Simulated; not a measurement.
# P2Pd2Sr, PBE: a self-consistent calculation at fixed positions

Program: an electronic-structure code (development build), plane waves with its own PAW datasets. The cell is strained, with displaced atoms. It was generated, and needn't be a real material.

## Input

Lengths are in Å, energies in eV and positions fractional. Keys for the starting density, mixing and convergence are left out.

```yaml
crystal:
  lattice:
    - [0.032557, 4.25497, -0.039551]
    - [4.156683, 0.032557, -0.030604]
    - [2.129688, 2.189083, -4.831293]
  atoms:
    - { symbol: P, position: [0.430103, 0.381386, 0.191895] }
    - { symbol: P, position: [0.651459, 0.578075, 0.762558] }
    - { symbol: Pd, position: [0.798993, 0.284562, 0.461241] }
    - { symbol: Pd, position: [0.185524, 0.698879, 0.519238] }
    - { symbol: Sr, position: [0.965943, 0.970623, 0.994138] }
kpoints:
  mp_grid: { grid: [5, 5, 4], shift: [0.0, 0.0, 0.0] }
magnetization:
  spin_polarized: false
scf:
  occupations: { method: fermi_dirac }
  lower_state_search: "off"
hamiltonian:
  pseudopotentials: { kind: paw }
  xc: pbe
basis:
  ecutwfc: 420
```

## Result

- Free energy: -19004.2612 eV per cell, -3800.8522 eV per atom (its zero depends on the PAW datasets)
- Energy extrapolated to zero smearing: -19004.2334 eV per cell
- Valence electrons: 56
- k-points at the start of the run: 51
- Spin: not polarised

Electrons near each atom are the smooth valence density's integral over a sphere (radii in Å: P 1.39, Pd 1.40, Sr 1.40). The spheres may overlap, only waves up to 11 Å⁻¹ are summed, and the values aren't ionic charges.

| Atom | Electrons |
|---|---|
| P 1 | 4.97 |
| P 2 | 5.40 |
| Pd 3 | 17.54 |
| Pd 4 | 17.66 |
| Sr 5 | 8.22 |

Long-wave Fourier components of the smooth valence density, as its integral over the cell times exp(-iG·r), in electrons:

| h k l | d, Å | Re | Im |
|---|---|---|---|
| 0 0 1 | 4.795 | -21.0 | -1.33 |
| 1 0 1 | 3.916 | -3.22 | 1.50 |
| 1 0 0 | 3.862 | 11.5 | 2.83 |
| 0 1 1 | 3.834 | 4.33 | 0.53 |
| 0 1 0 | 3.793 | -5.71 | 0.15 |
| 1 1 1 | 2.996 | -13.0 | -1.41 |
| 1 -1 0 | 2.950 | -15.3 | -1.12 |
| 1 0 2 | 2.579 | 4.38 | 1.09 |
| 1 1 2 | 2.568 | 22.9 | 6.11 |
| 0 1 2 | 2.552 | 6.48 | 1.70 |
| 1 0 -1 | 2.533 | -5.84 | 0.37 |
| 0 1 -1 | 2.516 | 13.0 | 0.44 |
| 1 -1 1 | 2.516 | 23.9 | 1.24 |
| 1 1 0 | 2.514 | 19.9 | 2.97 |

This state isn't known to be the ground state.
